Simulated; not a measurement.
# InO2, PBE: a self-consistent calculation at fixed positions

Program: an electronic-structure code (development build), plane waves with its own PAW datasets. The cell is a known structure type with other elements put in, at an estimated volume. It was generated, and needn't be a real material.

## Input

Lengths are in Å, energies in eV and positions fractional. Keys for the starting density, mixing and convergence are left out.

```yaml
crystal:
  lattice:
    - [0.0, 2.807823, 2.807823]
    - [2.807823, 0.0, 2.807823]
    - [2.807823, 2.807823, 0.0]
  atoms:
    - { symbol: In, position: [0.0, 0.0, 0.0] }
    - { symbol: O, position: [0.25, 0.25, 0.25] }
    - { symbol: O, position: [0.75, 0.75, 0.75] }
kpoints:
  mp_grid: { grid: [6, 6, 6], shift: [0.0, 0.0, 0.0] }
magnetization:
  spin_polarized: false
scf:
  occupations: { method: fermi_dirac }
  lower_state_search: "off"
hamiltonian:
  pseudopotentials: { kind: paw }
  xc: pbe
basis:
  ecutwfc: 420
```

## Result

- Free energy: -6729.8516 eV per cell, -2243.2839 eV per atom (its zero depends on the PAW datasets)
- Energy extrapolated to zero smearing: -6729.7854 eV per cell
- Valence electrons: 25
- k-points at the start of the run: 16
- Spin: not polarised

Electrons near each atom are the smooth valence density's integral over a sphere (radii in Å: In 1.40, O 0.95). The spheres may overlap, only waves up to 11 Å⁻¹ are summed, and the values aren't ionic charges.

| Atom | Electrons |
|---|---|
| In 1 | 11.10 |
| O 2 | 5.42 |
| O 3 | 5.42 |

Long-wave Fourier components of the smooth valence density, as its integral over the cell times exp(-iG·r), in electrons:

| h k l | d, Å | Re | Im |
|---|---|---|---|
| 0 0 1 | 3.242 | 7.94 | 0.00 |
| 0 1 0 | 3.242 | 7.94 | 0.00 |
| 1 0 0 | 3.242 | 7.94 | 0.00 |
| 1 1 1 | 3.242 | 7.94 | 0.00 |
| 0 1 1 | 2.808 | -1.39 | 0.00 |
| 1 0 1 | 2.808 | -1.39 | 0.00 |
| 1 1 0 | 2.808 | -1.39 | 0.00 |
| 0 1 -1 | 1.985 | 10.6 | 0.00 |
| 1 0 -1 | 1.985 | 10.6 | 0.00 |
| 1 1 2 | 1.985 | 10.6 | 0.00 |
| 1 2 1 | 1.985 | 10.6 | 0.00 |
| 1 -1 0 | 1.985 | 10.6 | 0.00 |
| 2 1 1 | 1.985 | 10.6 | 0.00 |
| 0 1 2 | 1.693 | 3.71 | 0.00 |

This state isn't known to be the ground state.
